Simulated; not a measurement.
# Rb2H6, r2SCAN: a self-consistent calculation at fixed positions

Program: an electronic-structure code (development build), plane waves with its own PAW datasets. The cell is a known structure type with other elements put in, at an estimated volume, with no exact symmetry. It was generated, and needn't be a real material.

## Input

Lengths are in Å, energies in eV and positions fractional. Keys for the starting density, mixing and convergence are left out.

```yaml
crystal:
  lattice:
    - [2.7179712, 4.72260386, 0.02511311]
    - [-2.8014869, 4.7708212, -0.05748143]
    - [0.10099979, -3.18102837, 4.85112426]
  atoms:
    - { symbol: Rb, position: [0.992998, 0.002804, 0.994645] }
    - { symbol: Rb, position: [0.498017, 0.498199, 0.486419] }
    - { symbol: H, position: [0.863438, 0.61618, 0.740373] }
    - { symbol: H, position: [0.268691, 0.871075, 0.747793] }
    - { symbol: H, position: [0.60698, 0.253744, 0.750164] }
    - { symbol: H, position: [0.110342, 0.382648, 0.239716] }
    - { symbol: H, position: [0.743296, 0.103671, 0.211854] }
    - { symbol: H, position: [0.361903, 0.764001, 0.252858] }
kpoints:
  mp_grid: { grid: [4, 4, 4], shift: [0.0, 0.5, 0.5] }
magnetization:
  spin_polarized: false
scf:
  occupations: { method: fermi_dirac }
  lower_state_search: "off"
hamiltonian:
  pseudopotentials: { kind: paw }
  xc: r2scan
basis:
  ecutwfc: 500
```

## Result

- Free energy: -6638.6490 eV per cell, -829.8311 eV per atom (its zero depends on the PAW datasets)
- Energy extrapolated to zero smearing: -6638.5968 eV per cell
- Valence electrons: 24
- k-points at the start of the run: 32
- Spin: not polarised

Electrons near each atom are the smooth valence density's integral over a sphere (radii in Å: Rb 1.40, H 0.66). The spheres may overlap, only waves up to 11 Å⁻¹ are summed, and the values aren't ionic charges.

| Atom | Electrons |
|---|---|
| Rb 1 | 7.65 |
| Rb 2 | 7.65 |
| H 3 | 0.57 |
| H 4 | 0.57 |
| H 5 | 0.56 |
| H 6 | 0.57 |
| H 7 | 0.58 |
| H 8 | 0.57 |

Long-wave Fourier components of the smooth valence density, as its integral over the cell times exp(-iG·r), in electrons:

| h k l | d, Å | Re | Im |
|---|---|---|---|
| 0 0 1 | 4.839 | 0.22 | -0.29 |
| 1 0 0 | 4.531 | -0.18 | 0.16 |
| 0 1 0 | 4.523 | 0.05 | -0.08 |
| 1 1 -1 | 4.520 | -0.03 | 0.48 |
| 0 1 -1 | 4.063 | 11.9 | -0.75 |
| 1 1 0 | 3.961 | 11.5 | 0.23 |
| 1 0 -1 | 3.925 | 11.6 | 0.06 |
| 1 0 1 | 2.912 | 7.40 | 0.61 |
| 1 1 -2 | 2.892 | 7.26 | -0.65 |
| 0 1 1 | 2.856 | 7.42 | 0.16 |
| 1 2 -1 | 2.765 | 5.61 | -0.28 |
| 1 -1 0 | 2.759 | 5.41 | 0.17 |
| 2 1 -1 | 2.724 | 5.41 | -0.07 |
| 0 1 -2 | 2.518 | 0.21 | 0.24 |

This state isn't known to be the ground state.
